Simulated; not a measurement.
# YCd, PBE with spin-orbit coupling: a self-consistent calculation at fixed positions

Program: an electronic-structure code (development build), plane waves with its own PAW datasets. The cell matches entry 1524798 of the Crystallography Open Database, at 1.011 times its volume per atom.

## Input

Lengths are in Å, energies in eV and positions fractional. Keys for the starting density, mixing and convergence are left out.

```yaml
crystal:
  lattice:
    - [3.73248571, 0.0, 0.0]
    - [0.0, 3.73248571, 0.0]
    - [0.0, 0.0, 3.73248571]
  atoms:
    - { symbol: "Y", position: [0.5, 0.5, 0.5] }
    - { symbol: Cd, position: [0.0, 0.0, 0.0] }
kpoints:
  mp_grid: { grid: [5, 5, 5], shift: [0.5, 0.5, 0.5] }
magnetization:
  noncollinear: true
  spin_orbit: true
scf:
  occupations: { method: fermi_dirac }
hamiltonian:
  pseudopotentials: { kind: paw_fr }
  xc: pbe
basis:
  ecutwfc: 420
```

## Result

- Free energy: -12107.2988 eV per cell, -6053.6494 eV per atom (its zero depends on the PAW datasets)
- Energy extrapolated to zero smearing: -12107.2650 eV per cell
- Valence electrons: 31
- k-points at the start of the run: 10
- Spin: spinor wavefunctions, with every site's spin moment under 0.01 μB

Electrons near each atom are the smooth valence density's integral over a sphere (radii in Å: Y 1.40, Cd 1.40). The spheres may overlap, only waves up to 11 Å⁻¹ are summed, and the values aren't ionic charges.

| Atom | Electrons |
|---|---|
| Y 1 | 8.80 |
| Cd 2 | 18.84 |

Long-wave Fourier components of the smooth valence density, as its integral over the cell times exp(-iG·r), in electrons:

| h k l | d, Å | Re | Im |
|---|---|---|---|
| 0 0 1 | 3.732 | 8.84 | 0.00 |
| 0 1 0 | 3.732 | 8.84 | 0.00 |
| 1 0 0 | 3.732 | 8.84 | 0.00 |
| 0 1 1 | 2.639 | 16.6 | 0.00 |
| 0 1 -1 | 2.639 | 16.6 | 0.00 |
| 1 0 1 | 2.639 | 16.6 | 0.00 |
| 1 0 -1 | 2.639 | 16.6 | 0.00 |
| 1 1 0 | 2.639 | 16.6 | 0.00 |
| 1 -1 0 | 2.639 | 16.6 | 0.00 |
| 1 1 1 | 2.155 | 6.63 | 0.00 |
| 1 1 -1 | 2.155 | 6.63 | 0.00 |
| 1 -1 1 | 2.155 | 6.63 | 0.00 |
| 1 -1 -1 | 2.155 | 6.63 | 0.00 |
| 0 0 2 | 1.866 | 10.9 | 0.00 |

This state isn't known to be the ground state.
